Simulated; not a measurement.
# Li4Co2Sn2S8, PBE: a self-consistent calculation at fixed positions

Program: an electronic-structure code (development build), plane waves with its own PAW datasets. The cell is strained, with displaced atoms. It was generated, and needn't be a real material.

## Input

Lengths are in Å, energies in eV and positions fractional. Keys for the starting density, mixing and convergence are left out.

```yaml
crystal:
  lattice:
    - [6.34578, 0.013445, 0.000237]
    - [0.01424, 6.703544, -0.005194]
    - [0.001957, -0.006136, 7.943456]
  atoms:
    - { symbol: Li, position: [0.274374, 0.152102, 0.443513] }
    - { symbol: Li, position: [0.804544, 0.796969, 0.913939] }
    - { symbol: Li, position: [0.312522, 0.691136, 0.192448] }
    - { symbol: Li, position: [0.793366, 0.320436, 0.712628] }
    - { symbol: Co, position: [0.806965, 0.310188, 0.227019] }
    - { symbol: Co, position: [0.277309, 0.676427, 0.73088] }
    - { symbol: Sn, position: [0.297442, 0.163778, 0.953504] }
    - { symbol: Sn, position: [0.772216, 0.808159, 0.455297] }
    - { symbol: S, position: [0.431434, 0.287174, 0.225657] }
    - { symbol: S, position: [0.893898, 0.645915, 0.712448] }
    - { symbol: S, position: [0.906526, 0.207059, 0.954744] }
    - { symbol: S, position: [0.38135, 0.829962, 0.479944] }
    - { symbol: S, position: [0.50144, 0.796386, 0.9245] }
    - { symbol: S, position: [0.907653, 0.17668, 0.438988] }
    - { symbol: S, position: [0.403, 0.327276, 0.680804] }
    - { symbol: S, position: [0.92456, 0.647222, 0.199185] }
kpoints:
  mp_grid: { grid: [3, 3, 3], shift: [0.0, 0.0, 0.0] }
magnetization:
  spin_polarized: false
scf:
  occupations: { method: fermi_dirac, width: 0.0259 }
  lower_state_search: "off"
hamiltonian:
  pseudopotentials: { kind: paw }
  xc: pbe
basis:
  ecutwfc: 420
```

## Result

- Free energy: -30342.6590 eV per cell, -1896.4162 eV per atom (its zero depends on the PAW datasets)
- Energy extrapolated to zero smearing: -30342.6312 eV per cell
- Valence electrons: 122
- k-points at the start of the run: 14
- Spin: not polarised

Electrons near each atom are the smooth valence density's integral over a sphere (radii in Å: Li 1.40, Co 1.39, Sn 1.40, S 1.32). The spheres may overlap, only waves up to 11 Å⁻¹ are summed, and the values aren't ionic charges.

| Atom | Electrons |
|---|---|
| Li 1 | 3.27 |
| Li 2 | 3.79 |
| Li 3 | 2.63 |
| Li 4 | 3.12 |
| Co 5 | 16.77 |
| Co 6 | 16.40 |
| Sn 7 | 12.16 |
| Sn 8 | 12.22 |
| S 9 | 5.30 |
| S 10 | 5.42 |
| S 11 | 5.31 |
| S 12 | 5.32 |
| S 13 | 5.35 |
| S 14 | 5.50 |
| S 15 | 5.24 |
| S 16 | 5.27 |

Long-wave Fourier components of the smooth valence density, as its integral over the cell times exp(-iG·r), in electrons:

| h k l | d, Å | Re | Im |
|---|---|---|---|
| 0 0 1 | 7.943 | -0.96 | 1.75 |
| 0 1 0 | 6.704 | -4.30 | -0.70 |
| 1 0 0 | 6.346 | 0.52 | 2.30 |
| 0 1 -1 | 5.127 | 21.7 | -14.8 |
| 0 1 1 | 5.119 | -22.2 | -18.9 |
| 1 0 1 | 4.959 | 25.6 | -18.6 |
| 1 0 -1 | 4.957 | -30.1 | -1.03 |
| 1 1 0 | 4.618 | 2.68 | -6.15 |
| 1 -1 0 | 4.599 | -10.4 | 2.39 |
| 1 1 -1 | 3.994 | 6.29 | -8.27 |
| 1 1 1 | 3.991 | -11.4 | -6.41 |
| 1 -1 1 | 3.982 | -9.44 | -3.09 |
| 1 -1 -1 | 3.978 | 4.45 | -9.28 |
| 0 0 2 | 3.972 | -12.3 | 4.89 |

This state isn't known to be the ground state.
